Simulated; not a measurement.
# Hg6P3, RPBE: a self-consistent calculation at fixed positions

Program: an electronic-structure code (development build), plane waves with its own PAW datasets. The cell is a known structure type with other elements put in, then strained and with its atoms displaced. It was generated, and needn't be a real material.

## Input

Lengths are in Å, energies in eV and positions fractional. Keys for the starting density, mixing and convergence are left out.

```yaml
crystal:
  lattice:
    - [3.484662, 6.183595, 0.03049]
    - [-3.546384, 6.21923, 0.039046]
    - [-0.005042, 0.023661, 4.226184]
  atoms:
    - { symbol: Hg, position: [0.211404, 0.752923, 0.055307] }
    - { symbol: Hg, position: [0.748494, 0.966476, 0.962705] }
    - { symbol: Hg, position: [0.983051, 0.227709, 0.021164] }
    - { symbol: Hg, position: [0.606384, 0.386298, 0.444025] }
    - { symbol: Hg, position: [0.414636, 0.986279, 0.427276] }
    - { symbol: Hg, position: [0.983834, 0.562332, 0.565497] }
    - { symbol: P, position: [0.305072, 0.383095, 0.955683] }
    - { symbol: P, position: [0.638098, 0.667572, 0.976182] }
    - { symbol: P, position: [0.968256, 0.010465, 0.453421] }
kpoints:
  mp_grid: { grid: [3, 3, 4], shift: [0.5, 0.5, 0.5] }
magnetization:
  spin_polarized: false
scf:
  occupations: { method: fermi_dirac }
  lower_state_search: "off"
hamiltonian:
  pseudopotentials: { kind: paw }
  xc: rpbe
basis:
  ecutwfc: 420
```

## Result

- Free energy: -85239.3365 eV per cell, -9471.0374 eV per atom (its zero depends on the PAW datasets)
- Energy extrapolated to zero smearing: -85239.2614 eV per cell
- Valence electrons: 135
- k-points at the start of the run: 18
- Spin: not polarised

Electrons near each atom are the smooth valence density's integral over a sphere (radii in Å: Hg 1.40, P 1.39). The spheres may overlap, only waves up to 11 Å⁻¹ are summed, and the values aren't ionic charges.

| Atom | Electrons |
|---|---|
| Hg 1 | 18.78 |
| Hg 2 | 18.66 |
| Hg 3 | 18.70 |
| Hg 4 | 18.58 |
| Hg 5 | 18.55 |
| Hg 6 | 18.59 |
| P 7 | 4.35 |
| P 8 | 4.30 |
| P 9 | 4.65 |

Long-wave Fourier components of the smooth valence density, as its integral over the cell times exp(-iG·r), in electrons:

| h k l | d, Å | Re | Im |
|---|---|---|---|
| 1 1 0 | 6.201 | 5.04 | 0.07 |
| 0 1 0 | 6.143 | 7.01 | 1.06 |
| 1 0 0 | 6.090 | 10.0 | 6.14 |
| 0 0 1 | 4.226 | 5.17 | -9.32 |
| 1 2 0 | 3.579 | -25.0 | -7.05 |
| 2 1 0 | 3.548 | -15.3 | -3.48 |
| 1 -1 0 | 3.515 | -26.0 | -0.26 |
| 1 1 1 | 3.510 | 9.67 | -6.55 |
| 0 1 1 | 3.494 | 17.2 | -0.64 |
| 1 0 1 | 3.478 | 12.8 | 9.00 |
| 1 1 -1 | 3.474 | 27.7 | 17.3 |
| 0 1 -1 | 3.469 | 22.0 | 11.6 |
| 1 0 -1 | 3.466 | 28.5 | -11.9 |
| 2 2 0 | 3.100 | 15.3 | 0.73 |

This state isn't known to be the ground state.
